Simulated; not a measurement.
# Ca2I4, r2SCAN: a self-consistent calculation at fixed positions

Program: an electronic-structure code (development build), plane waves with its own PAW datasets. The cell is a known structure type with other elements put in, at an estimated volume. It was generated, and needn't be a real material.

## Input

Lengths are in Å, energies in eV and positions fractional. Keys for the starting density, mixing and convergence are left out.

```yaml
crystal:
  lattice:
    - [4.271631, 0.0, 0.0]
    - [-2.135816, 3.699343, 0.0]
    - [0.0, 0.0, 13.77198]
  atoms:
    - { symbol: Ca, position: [0.33333, 0.66667, 0.0] }
    - { symbol: Ca, position: [0.66666, 0.33333, 0.5] }
    - { symbol: I, position: [0.33333, 0.66667, 0.375] }
    - { symbol: I, position: [0.66666, 0.33333, 0.875] }
    - { symbol: I, position: [0.0, 0.0, 0.625] }
    - { symbol: I, position: [0.0, 0.0, 0.125] }
kpoints:
  mp_grid: { grid: [5, 5, 2], shift: [0.0, 0.0, 0.5] }
magnetization:
  spin_polarized: false
scf:
  occupations: { method: fermi_dirac, width: 0.0174 }
  lower_state_search: "off"
hamiltonian:
  pseudopotentials: { kind: paw }
  xc: r2scan
basis:
  ecutwfc: 500
```

## Result

- Free energy: -33766.2023 eV per cell, -5627.7004 eV per atom (its zero depends on the PAW datasets)
- Energy extrapolated to zero smearing: -33766.2023 eV per cell
- Valence electrons: 88
- k-points at the start of the run: 5
- Spin: not polarised

Electrons near each atom are the smooth valence density's integral over a sphere (radii in Å: Ca 1.40, I 1.40). The spheres may overlap, only waves up to 11 Å⁻¹ are summed, and the values aren't ionic charges.

| Atom | Electrons |
|---|---|
| Ca 1 | 8.48 |
| Ca 2 | 8.48 |
| I 3 | 15.20 |
| I 4 | 15.20 |
| I 5 | 15.20 |
| I 6 | 15.20 |

Long-wave Fourier components of the smooth valence density, as its integral over the cell times exp(-iG·r), in electrons:

| h k l | d, Å | Re | Im |
|---|---|---|---|
| 0 0 2 | 6.886 | 17.1 | 0.00 |
| 0 1 0 | 3.699 | 5.39 | 0.00 |
| 1 -1 0 | 3.699 | 5.39 | 0.00 |
| 1 0 0 | 3.699 | 5.39 | 0.00 |
| 0 1 1 | 3.573 | 14.2 | -3.25 |
| 0 1 -1 | 3.573 | -14.2 | -3.25 |
| 1 -1 1 | 3.573 | 14.2 | -3.25 |
| 1 -1 -1 | 3.573 | -14.2 | -3.25 |
| 1 0 1 | 3.573 | -14.2 | 3.25 |
| 1 0 -1 | 3.573 | 14.2 | 3.25 |
| 0 0 4 | 3.443 | -32.8 | 0.00 |
| 0 1 2 | 3.259 | -5.92 | -32.6 |
| 0 1 -2 | 3.259 | -5.92 | 32.6 |
| 1 -1 2 | 3.259 | -5.92 | -32.6 |

This state isn't known to be the ground state.
